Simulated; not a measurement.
# Ce2, r2SCAN with spin-orbit coupling: a self-consistent calculation at fixed positions

Program: an electronic-structure code (development build), plane waves with its own PAW datasets. The cell is a known structure type with other elements put in, then strained and with its atoms displaced. It was generated, and needn't be a real material.

## Input

Lengths are in Å, energies in eV and positions fractional. Keys for the starting density, mixing and convergence are left out.

```yaml
crystal:
  lattice:
    - [3.433763, -0.002018, 0.002618]
    - [-1.718629, 2.977196, -0.003727]
    - [0.004186, -0.004465, 5.495404]
  atoms:
    - { symbol: Ce, position: [0.437337, 0.747717, 0.261276], spin: 1, spin_axis: [0.00076, -0.00081, 1.0] }
    - { symbol: Ce, position: [0.660637, 0.319251, 0.768944], spin: -1, spin_axis: [0.00076, -0.00081, 1.0] }
kpoints:
  mp_grid: { grid: [6, 6, 4], shift: [0.0, 0.0, 0.5] }
magnetization:
  noncollinear: true
  spin_orbit: true
scf:
  occupations: { method: fermi_dirac }
hamiltonian:
  pseudopotentials: { kind: paw_fr }
  xc: r2scan
basis:
  ecutwfc: 500
```

## Result

- Free energy: -13150.0056 eV per cell, -6575.0028 eV per atom (its zero depends on the PAW datasets)
- Energy extrapolated to zero smearing: -13149.9120 eV per cell
- Valence electrons: 24
- k-points at the start of the run: 144
- Spin: spinor wavefunctions
- Total spin moment of the cell: about (0.0, 0.0, 0.0) μB

Electrons near each atom are the smooth valence density's integral over a sphere (radii in Å: Ce 1.40). The spheres may overlap, only waves up to 11 Å⁻¹ are summed, and the values aren't ionic charges. The spin moments are the program's own, under a smooth weight round each atom that overlaps its neighbours', so an atom can show some of a neighbour's spin and they needn't add up to the total.

| Atom | Electrons | Spin moment (x, y, z), μB |
|---|---|---|
| Ce 1 | 9.54 | 0.00, 0.00, 0.50 |
| Ce 2 | 9.54 | 0.00, 0.00, -0.50 |

Long-wave Fourier components of the smooth valence density, as its integral over the cell times exp(-iG·r), in electrons:

| h k l | d, Å | Re | Im |
|---|---|---|---|
| 0 0 1 | 5.495 | 0.42 | -0.04 |
| 0 1 0 | 2.976 | -1.94 | 0.41 |
| 1 -1 0 | 2.976 | -4.10 | 0.40 |
| 1 0 0 | 2.973 | -6.52 | 2.07 |
| 0 0 2 | 2.748 | -7.41 | 1.42 |
| 1 -1 1 | 2.619 | 5.89 | -1.15 |
| 0 1 -1 | 2.619 | -6.66 | 0.77 |
| 1 0 1 | 2.615 | -4.16 | 1.77 |
| 0 1 1 | 2.615 | 6.30 | -1.99 |
| 1 -1 -1 | 2.615 | -6.14 | 0.02 |
| 1 0 -1 | 2.614 | 4.16 | -0.90 |
| 1 -1 2 | 2.021 | 1.52 | -0.45 |
| 0 1 -2 | 2.021 | 0.58 | -0.01 |
| 1 0 2 | 2.018 | 2.03 | -1.11 |

This state isn't known to be the ground state. An open f shell has many self-consistent states, and a run often ends in a higher one.
